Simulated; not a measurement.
# O6C2Tl6, r2SCAN: a self-consistent calculation at fixed positions

Program: an electronic-structure code (development build), plane waves with its own PAW datasets. The cell is a known structure type with other elements put in, at an estimated volume. It was generated, and needn't be a real material.

## Input

Lengths are in Å, energies in eV and positions fractional. Keys for the starting density, mixing and convergence are left out.

```yaml
crystal:
  lattice:
    - [9.368455, 0.0, 0.0]
    - [-4.684227, 8.113324, 0.0]
    - [0.0, 0.0, 3.813037]
  atoms:
    - { symbol: O, position: [0.5695, 0.1593, 0.25] }
    - { symbol: O, position: [0.4102, 0.5695, 0.75] }
    - { symbol: O, position: [0.8407, 0.4102, 0.25] }
    - { symbol: O, position: [0.4305, 0.8407, 0.75] }
    - { symbol: O, position: [0.5898, 0.4305, 0.25] }
    - { symbol: O, position: [0.1593, 0.5898, 0.75] }
    - { symbol: C, position: [0.6667, 0.3333, 0.25] }
    - { symbol: C, position: [0.3334, 0.6667, 0.75] }
    - { symbol: Tl, position: [0.2963, 0.3551, 0.25] }
    - { symbol: Tl, position: [0.9412, 0.2963, 0.75] }
    - { symbol: Tl, position: [0.6449, 0.9412, 0.25] }
    - { symbol: Tl, position: [0.7037, 0.6449, 0.75] }
    - { symbol: Tl, position: [0.0588, 0.7037, 0.25] }
    - { symbol: Tl, position: [0.3551, 0.0588, 0.75] }
kpoints:
  mp_grid: { grid: [3, 3, 5], shift: [0.0, 0.0, 0.5] }
magnetization:
  spin_polarized: false
scf:
  occupations: { method: fermi_dirac }
  lower_state_search: "off"
hamiltonian:
  pseudopotentials: { kind: paw }
  xc: r2scan
basis:
  ecutwfc: 500
```

## Result

- Free energy: -72660.6411 eV per cell, -5190.0458 eV per atom (its zero depends on the PAW datasets)
- Energy extrapolated to zero smearing: -72660.5525 eV per cell
- Valence electrons: 122
- k-points at the start of the run: 15
- Spin: not polarised

Electrons near each atom are the smooth valence density's integral over a sphere (radii in Å: O 0.95, C 1.06, Tl 1.40). The spheres may overlap, only waves up to 11 Å⁻¹ are summed, and the values aren't ionic charges.

| Atom | Electrons |
|---|---|
| O 1 | 5.76 |
| O 2 | 5.76 |
| O 3 | 5.76 |
| O 4 | 5.76 |
| O 5 | 5.76 |
| O 6 | 5.76 |
| C 7 | 4.67 |
| C 8 | 4.67 |
| Tl 9 | 11.20 |
| Tl 10 | 11.20 |
| Tl 11 | 11.20 |
| Tl 12 | 11.20 |
| Tl 13 | 11.20 |
| Tl 14 | 11.20 |

Long-wave Fourier components of the smooth valence density, as its integral over the cell times exp(-iG·r), in electrons:

| h k l | d, Å | Re | Im |
|---|---|---|---|
| 0 1 0 | 8.113 | -16.8 | 0.00 |
| 1 0 0 | 8.113 | -16.8 | 0.00 |
| 1 -1 0 | 8.113 | -16.8 | 0.00 |
| 1 1 0 | 4.684 | -11.6 | 0.00 |
| 1 -2 0 | 4.684 | -11.6 | 0.00 |
| 2 -1 0 | 4.684 | -11.6 | 0.00 |
| 0 2 0 | 4.057 | -2.35 | 0.00 |
| 2 0 0 | 4.057 | -2.35 | 0.00 |
| 2 -2 0 | 4.057 | -2.35 | 0.00 |
| 0 1 1 | 3.451 | -13.0 | 0.00 |
| 0 1 -1 | 3.451 | 13.0 | 0.00 |
| 1 0 1 | 3.451 | 13.0 | 0.00 |
| 1 0 -1 | 3.451 | -13.0 | 0.00 |
| 1 -1 1 | 3.451 | -13.0 | 0.00 |

This state isn't known to be the ground state.
